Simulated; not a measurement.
# SbYb, a composed functional: a self-consistent calculation at fixed positions

Program: an electronic-structure code (development build), plane waves with its own PAW datasets. The system is an isolated atom, molecule or cluster in a periodic box.

## Input

Lengths are in Å, energies in eV and positions fractional. Keys for the starting density, mixing and convergence are left out.

```yaml
crystal:
  lattice:
    - [12.396196, 0.0, 0.0]
    - [0.0, 11.021954, 0.0]
    - [0.0, 0.0, 11.775902]
  atoms:
    - { symbol: Sb, position: [0.410768, 0.880553, 0.011921] }
    - { symbol: Yb, position: [0.578556, 0.716771, 0.181713] }
kpoints:
  mp_grid: { grid: [1, 1, 1], shift: [0.0, 0.0, 0.0] }
magnetization:
  spin_polarized: false
scf:
  occupations: { method: fermi_dirac, width: 0.0213 }
  lower_state_search: "off"
hamiltonian:
  pseudopotentials: { kind: paw }
  xc: { exchange: { rpw86: 0.66, b88: 0.34 }, correlation: pbe }
basis:
  ecutwfc: 420
```

## Result

- Free energy: -20373.3425 eV per cell, -10186.6712 eV per atom (its zero depends on the PAW datasets)
- Energy extrapolated to zero smearing: -20373.3155 eV per cell
- Valence electrons: 39
- k-points at the start of the run: 1
- Spin: not polarised

Electrons near each atom are the smooth valence density's integral over a sphere (radii in Å: Sb 1.40, Yb 1.40). The spheres may overlap, only waves up to 11 Å⁻¹ are summed, and the values aren't ionic charges.

| Atom | Electrons |
|---|---|
| Sb 1 | 12.86 |
| Yb 2 | 21.93 |

Long-wave Fourier components of the smooth valence density, as its integral over the cell times exp(-iG·r), in electrons:

| h k l | d, Å | Re | Im |
|---|---|---|---|
| 1 0 0 | 12.396 | -32.7 | 2.99 |
| 0 0 1 | 11.776 | 24.2 | -21.9 |
| 0 1 0 | 11.022 | 5.98 | 32.2 |
| 1 0 1 | 8.538 | -11.2 | 15.7 |
| 1 0 -1 | 8.538 | -29.1 | -21.8 |
| 1 1 0 | 8.237 | -9.82 | -34.8 |
| 1 -1 0 | 8.237 | 0.45 | 19.7 |
| 0 1 1 | 8.047 | 28.6 | 21.8 |
| 0 1 -1 | 8.047 | -12.1 | 15.3 |
| 1 1 1 | 6.750 | -25.8 | -15.7 |
| 1 1 -1 | 6.750 | 13.9 | -27.3 |
| 1 -1 1 | 6.750 | 7.72 | -1.95 |
| 1 -1 -1 | 6.750 | -22.4 | 21.1 |
| 2 0 0 | 6.198 | 17.5 | -5.97 |

This state isn't known to be the ground state.
